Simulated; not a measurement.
# Au2B4, a composed functional: a self-consistent calculation at fixed positions

Program: an electronic-structure code (development build), plane waves with its own PAW datasets. The cell is a crystal's, with a point defect. It was generated, and needn't be a real material.

## Input

Lengths are in Å, energies in eV and positions fractional. Keys for the starting density, mixing and convergence are left out.

```yaml
crystal:
  lattice:
    - [4.700334, 2.758165, 0.053214]
    - [-1.540844, 2.713247, 0.000399]
    - [0.029604, 0.017608, 3.50016]
  atoms:
    - { symbol: Au, position: [0.168157, 0.510509, 0.487573] }
    - { symbol: B, position: [0.645261, 0.004971, 0.500762] }
    - { symbol: B, position: [0.325532, 0.991737, 0.516907] }
    - { symbol: B, position: [0.839328, 0.493117, 0.476103] }
    - { symbol: Au, position: [0.988557, 0.988971, 0.025177] }
    - { symbol: B, position: [0.500567, 0.521253, 0.989176] }
kpoints:
  mp_grid: { grid: [4, 6, 5], shift: [0.0, 0.5, 0.0] }
magnetization:
  spin_polarized: false
scf:
  occupations: { method: fermi_dirac }
  lower_state_search: "off"
hamiltonian:
  pseudopotentials: { kind: paw }
  xc: { exchange: { b88: 0.52, slater: 0.48 }, correlation: pbe }
basis:
  ecutwfc: 420
```

## Result

- Free energy: -26573.1599 eV per cell, -4428.8600 eV per atom (its zero depends on the PAW datasets)
- Energy extrapolated to zero smearing: -26573.1349 eV per cell
- Valence electrons: 50
- k-points at the start of the run: 60
- Spin: not polarised

Electrons near each atom are the smooth valence density's integral over a sphere (radii in Å: Au 1.40, B 1.15). The spheres may overlap, only waves up to 11 Å⁻¹ are summed, and the values aren't ionic charges.

| Atom | Electrons |
|---|---|
| Au 1 | 19.47 |
| B 2 | 2.89 |
| B 3 | 4.25 |
| B 4 | 3.56 |
| Au 5 | 18.42 |
| B 6 | 2.23 |

Long-wave Fourier components of the smooth valence density, as its integral over the cell times exp(-iG·r), in electrons:

| h k l | d, Å | Re | Im |
|---|---|---|---|
| 1 0 0 | 5.449 | 20.4 | -11.1 |
| 0 0 1 | 3.500 | -3.51 | -3.06 |
| 0 1 0 | 3.120 | 0.23 | 1.77 |
| 1 0 1 | 2.971 | 4.95 | 7.26 |
| 1 0 -1 | 2.919 | 5.61 | 12.1 |
| 2 0 0 | 2.724 | 4.66 | -6.67 |
| 1 1 0 | 2.724 | 5.24 | 9.70 |
| 1 -1 0 | 2.691 | 3.81 | 7.76 |
| 0 1 1 | 2.329 | 16.1 | -0.44 |
| 0 1 -1 | 2.329 | 15.9 | 0.68 |
| 2 0 1 | 2.170 | 13.0 | 6.46 |
| 1 1 1 | 2.160 | 13.4 | -6.30 |
| 1 -1 1 | 2.143 | 14.1 | -6.66 |
| 1 1 -1 | 2.139 | 11.7 | -4.37 |

This state isn't known to be the ground state.
